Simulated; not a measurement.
# RbF6BiSr2, r2SCAN: a self-consistent calculation at fixed positions

Program: an electronic-structure code (development build), plane waves with its own PAW datasets. The cell is a known structure type with other elements put in, at an estimated volume. It was generated, and needn't be a real material.

## Input

Lengths are in Å, energies in eV and positions fractional. Keys for the starting density, mixing and convergence are left out.

```yaml
crystal:
  lattice:
    - [0.0, 4.661327, 4.661327]
    - [4.661327, 0.0, 4.661327]
    - [4.661327, 4.661327, 0.0]
  atoms:
    - { symbol: Rb, position: [0.5, 0.5, 0.5] }
    - { symbol: F, position: [0.77, 0.23, 0.23] }
    - { symbol: F, position: [0.23, 0.77, 0.23] }
    - { symbol: F, position: [0.23, 0.77, 0.77] }
    - { symbol: F, position: [0.77, 0.23, 0.77] }
    - { symbol: F, position: [0.23, 0.23, 0.77] }
    - { symbol: F, position: [0.77, 0.77, 0.23] }
    - { symbol: Bi, position: [0.0, 0.0, 0.0] }
    - { symbol: Sr, position: [0.25, 0.25, 0.25] }
    - { symbol: Sr, position: [0.75, 0.75, 0.75] }
kpoints:
  mp_grid: { grid: [4, 4, 4], shift: [0.0, 0.0, 0.0] }
magnetization:
  spin_polarized: false
scf:
  occupations: { method: fermi_dirac, width: 0.0108 }
  lower_state_search: "off"
hamiltonian:
  pseudopotentials: { kind: paw }
  xc: r2scan
total_charge: 2
basis:
  ecutwfc: 500
```

## Result

- Free energy: -27681.4184 eV per cell, -2768.1418 eV per atom (its zero depends on the PAW datasets)
- Energy extrapolated to zero smearing: -27681.4184 eV per cell
- Valence electrons: 84
- k-points at the start of the run: 8
- Spin: not polarised

Electrons near each atom are the smooth valence density's integral over a sphere (radii in Å: Rb 1.40, F 0.96, Bi 1.40, Sr 1.40). The spheres may overlap, only waves up to 11 Å⁻¹ are summed, and the values aren't ionic charges.

| Atom | Electrons |
|---|---|
| Rb 1 | 7.57 |
| F 2 | 6.72 |
| F 3 | 6.72 |
| F 4 | 6.72 |
| F 5 | 6.72 |
| F 6 | 6.72 |
| F 7 | 6.72 |
| Bi 8 | 12.88 |
| Sr 9 | 7.73 |
| Sr 10 | 7.73 |

Long-wave Fourier components of the smooth valence density, as its integral over the cell times exp(-iG·r), in electrons:

| h k l | d, Å | Re | Im |
|---|---|---|---|
| 0 0 1 | 5.382 | 9.78 | 0.00 |
| 0 1 0 | 5.382 | 9.78 | 0.00 |
| 1 0 0 | 5.382 | 9.78 | 0.00 |
| 1 1 1 | 5.382 | 9.78 | 0.00 |
| 0 1 1 | 4.661 | 17.5 | 0.00 |
| 1 0 1 | 4.661 | 17.5 | 0.00 |
| 1 1 0 | 4.661 | 17.5 | 0.00 |
| 0 1 -1 | 3.296 | 12.6 | 0.00 |
| 1 0 -1 | 3.296 | 12.6 | 0.00 |
| 1 1 2 | 3.296 | 12.6 | 0.00 |
| 1 2 1 | 3.296 | 12.6 | 0.00 |
| 1 -1 0 | 3.296 | 12.6 | 0.00 |
| 2 1 1 | 3.296 | 12.6 | 0.00 |
| 1 1 -1 | 2.811 | 2.24 | 0.00 |

This state isn't known to be the ground state.
